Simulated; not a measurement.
# P2Tl2O8, a composed functional: a self-consistent calculation at fixed positions

Program: an electronic-structure code (development build), plane waves with its own PAW datasets. The cell is strained, with displaced atoms. It was generated, and needn't be a real material.

## Input

Lengths are in Å, energies in eV and positions fractional. Keys for the starting density, mixing and convergence are left out.

```yaml
crystal:
  lattice:
    - [2.581886, 3.916831, -0.017121]
    - [2.690234, -3.989807, -0.017201]
    - [0.044985, -7.0e-05, -6.908076]
  atoms:
    - { symbol: P, position: [0.355411, 0.626295, 0.747775] }
    - { symbol: P, position: [0.649883, 0.357543, 0.24001] }
    - { symbol: Tl, position: [0.023554, 0.002997, 0.994999] }
    - { symbol: Tl, position: [0.999091, 0.986948, 0.499587] }
    - { symbol: O, position: [0.703633, 0.768388, 0.733793] }
    - { symbol: O, position: [0.302775, 0.239623, 0.242371] }
    - { symbol: O, position: [0.764171, 0.704579, 0.26085] }
    - { symbol: O, position: [0.22469, 0.283807, 0.746391] }
    - { symbol: O, position: [0.244787, 0.765839, 0.931566] }
    - { symbol: O, position: [0.749775, 0.241698, 0.428695] }
    - { symbol: O, position: [0.758164, 0.237066, 0.064733] }
    - { symbol: O, position: [0.252083, 0.767919, 0.572414] }
kpoints:
  mp_grid: { grid: [4, 4, 3], shift: [0.5, 0.5, 0.5] }
magnetization:
  spin_polarized: false
scf:
  occupations: { method: gaussian, width: 0.0119 }
  lower_state_search: "off"
hamiltonian:
  pseudopotentials: { kind: paw }
  xc: { exchange: { b88: 0.62, rpbe: 0.38 }, correlation: pbesol }
basis:
  ecutwfc: 420
```

## Result

- Free energy: -29064.6141 eV per cell, -2422.0512 eV per atom (its zero depends on the PAW datasets)
- Energy extrapolated to zero smearing: -29064.6141 eV per cell
- Valence electrons: 84
- k-points at the start of the run: 24
- Spin: not polarised

Electrons near each atom are the smooth valence density's integral over a sphere (radii in Å: P 1.39, Tl 1.40, O 0.95). The spheres may overlap, only waves up to 11 Å⁻¹ are summed, and the values aren't ionic charges.

| Atom | Electrons |
|---|---|
| P 1 | 9.55 |
| P 2 | 9.93 |
| Tl 3 | 11.73 |
| Tl 4 | 11.68 |
| O 5 | 5.98 |
| O 6 | 5.98 |
| O 7 | 5.92 |
| O 8 | 5.97 |
| O 9 | 5.95 |
| O 10 | 5.92 |
| O 11 | 5.97 |
| O 12 | 5.98 |

Long-wave Fourier components of the smooth valence density, as its integral over the cell times exp(-iG·r), in electrons:

| h k l | d, Å | Re | Im |
|---|---|---|---|
| 0 0 1 | 6.908 | -0.54 | 0.42 |
| 0 1 0 | 4.442 | 15.0 | 0.26 |
| 1 0 0 | 4.330 | 13.3 | -1.09 |
| 1 -1 0 | 3.952 | 14.5 | -1.92 |
| 0 1 1 | 3.755 | -11.9 | -1.07 |
| 0 1 -1 | 3.718 | 12.1 | -2.80 |
| 1 0 1 | 3.687 | 12.7 | -1.37 |
| 1 0 -1 | 3.651 | -11.9 | -2.69 |
| 0 0 2 | 3.454 | 4.86 | -0.68 |
| 1 -1 1 | 3.431 | -11.0 | -0.24 |
| 1 -1 -1 | 3.430 | 9.38 | -0.83 |
| 0 1 2 | 2.741 | 16.4 | 0.61 |
| 1 0 2 | 2.715 | 14.9 | 0.25 |
| 0 1 -2 | 2.712 | 16.1 | 0.28 |

This state isn't known to be the ground state.
